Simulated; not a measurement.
# H6O4Li2, a composed functional: a self-consistent calculation at fixed positions

Program: an electronic-structure code (development build), plane waves with its own PAW datasets. The cell matches entry 2106174 of the Crystallography Open Database, at 1.020 times its volume per atom.

## Input

Lengths are in Å, energies in eV and positions fractional. Keys for the starting density, mixing and convergence are left out.

```yaml
crystal:
  lattice:
    - [3.7089767, 4.15687213, 0.0]
    - [3.7089767, -4.15687213, 0.0]
    - [1.11392095, 0.0, -3.01133681]
  atoms:
    - { symbol: H, position: [0.225, 0.989, 0.996] }
    - { symbol: H, position: [0.011, 0.775, 0.004] }
    - { symbol: H, position: [0.775, 0.011, 0.004] }
    - { symbol: H, position: [0.989, 0.225, 0.996] }
    - { symbol: O, position: [0.2066, 0.7934, 0.0] }
    - { symbol: O, position: [0.7934, 0.2066, 0.0] }
    - { symbol: Li, position: [0.3474, 0.6526, 0.5] }
    - { symbol: Li, position: [0.6526, 0.3474, 0.5] }
    - { symbol: H, position: [0.237, 0.237, 0.369] }
    - { symbol: H, position: [0.763, 0.763, 0.631] }
    - { symbol: O, position: [0.2857, 0.2857, 0.6048] }
    - { symbol: O, position: [0.7143, 0.7143, 0.3952] }
kpoints:
  mp_grid: { grid: [4, 4, 6], shift: [0.0, 0.0, 0.5] }
magnetization:
  spin_polarized: false
scf:
  occupations: { method: fermi_dirac }
  lower_state_search: "off"
hamiltonian:
  pseudopotentials: { kind: paw }
  xc: { exchange: { b88: 0.39, rpw86: 0.61 }, correlation: pbe }
basis:
  ecutwfc: 420
```

## Result

- Free energy: -2797.3306 eV per cell, -233.1109 eV per atom (its zero depends on the PAW datasets)
- Energy extrapolated to zero smearing: -2797.3306 eV per cell
- Valence electrons: 36
- k-points at the start of the run: 30
- Spin: not polarised

Electrons near each atom are the smooth valence density's integral over a sphere (radii in Å: H 0.66, O 0.95, Li 1.40). The spheres may overlap, only waves up to 11 Å⁻¹ are summed, and the values aren't ionic charges.

| Atom | Electrons |
|---|---|
| H 1 | 0.82 |
| H 2 | 0.82 |
| H 3 | 0.82 |
| H 4 | 0.82 |
| O 5 | 5.87 |
| O 6 | 5.87 |
| Li 7 | 3.53 |
| Li 8 | 3.53 |
| H 9 | 1.12 |
| H 10 | 1.12 |
| O 11 | 5.86 |
| O 12 | 5.86 |

Long-wave Fourier components of the smooth valence density, as its integral over the cell times exp(-iG·r), in electrons:

| h k l | d, Å | Re | Im |
|---|---|---|---|
| 0 1 0 | 5.335 | -0.46 | 0.00 |
| 1 0 0 | 5.335 | -0.46 | 0.00 |
| 1 -1 0 | 4.157 | 1.66 | 0.00 |
| 1 1 0 | 3.479 | 4.31 | 0.00 |
| 0 0 1 | 3.011 | -0.90 | 0.00 |
| 0 1 1 | 2.984 | 12.1 | 0.00 |
| 1 0 1 | 2.984 | 12.1 | 0.00 |
| 1 1 1 | 2.810 | 10.1 | 0.00 |
| 0 2 0 | 2.668 | -16.8 | 0.00 |
| 2 0 0 | 2.668 | -16.8 | 0.00 |
| 1 -2 0 | 2.575 | -5.17 | 0.00 |
| 2 -1 0 | 2.575 | -5.17 | 0.00 |
| 1 -1 1 | 2.439 | -11.9 | 0.00 |
| 1 -1 -1 | 2.439 | -11.9 | 0.00 |

This state isn't known to be the ground state.
